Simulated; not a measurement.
# SbPb, HSE06 with spin-orbit coupling: a self-consistent calculation at fixed positions

Program: an electronic-structure code (development build), plane waves with its own PAW datasets. The cell is a known structure type with other elements put in, at an estimated volume. It was generated, and needn't be a real material.

## Input

Lengths are in Å, energies in eV and positions fractional. Keys for the starting density, mixing and convergence are left out.

```yaml
crystal:
  lattice:
    - [0.0, 3.195118, 3.195118]
    - [3.195118, 0.0, 3.195118]
    - [3.195118, 3.195118, 0.0]
  atoms:
    - { symbol: Sb, position: [0.5, 0.5, 0.5] }
    - { symbol: Pb, position: [0.0, 0.0, 0.0] }
kpoints:
  mp_grid: { grid: [3, 3, 3], shift: [0, 0, 0] }
magnetization:
  noncollinear: true
  spin_orbit: true
scf:
  occupations: { method: cold, width: 0.218 }
hamiltonian:
  pseudopotentials: { kind: paw_fr }
  xc: hse06
basis:
  ecutwfc: 420
```

## Result

The hybrid ran on the mesh above. Its free energy and density were then corrected to a 5×5×5 mesh, by adding the change that a PBE run showed between the two meshes.

- Free energy: -18407.1715 eV per cell, -9203.5858 eV per atom (its zero depends on the PAW datasets)
- Valence electrons: 29
- k-points at the start of the run: 4
- Spin: spinor wavefunctions, with every site's spin moment under 0.01 μB

Electrons near each atom are the smooth valence density's integral over a sphere (radii in Å: Sb 1.40, Pb 1.40). The spheres may overlap, only waves up to 11 Å⁻¹ are summed, and the values aren't ionic charges.

| Atom | Electrons |
|---|---|
| Sb 1 | 12.99 |
| Pb 2 | 11.98 |

Long-wave Fourier components of the smooth valence density, as its integral over the cell times exp(-iG·r), in electrons:

| h k l | d, Å | Re | Im |
|---|---|---|---|
| 0 1 0 | 3.689 | -1.31 | 0.00 |
| 1 0 0 | 3.689 | -1.31 | 0.00 |
| 0 0 1 | 3.689 | -1.31 | 0.00 |
| 1 1 1 | 3.689 | -1.31 | 0.00 |
| 0 1 1 | 3.195 | 17.2 | 0.00 |
| 1 0 1 | 3.195 | 17.2 | 0.00 |
| 1 1 0 | 3.195 | 17.2 | 0.00 |
| 1 -1 0 | 2.259 | 11.9 | 0.00 |
| 0 1 -1 | 2.259 | 11.9 | 0.00 |
| 1 0 -1 | 2.259 | 11.9 | 0.00 |
| 1 2 1 | 2.259 | 11.9 | 0.00 |
| 2 1 1 | 2.259 | 11.9 | 0.00 |
| 1 1 2 | 2.259 | 11.9 | 0.00 |
| 0 2 1 | 1.927 | -1.58 | 0.00 |

This state isn't known to be the ground state.
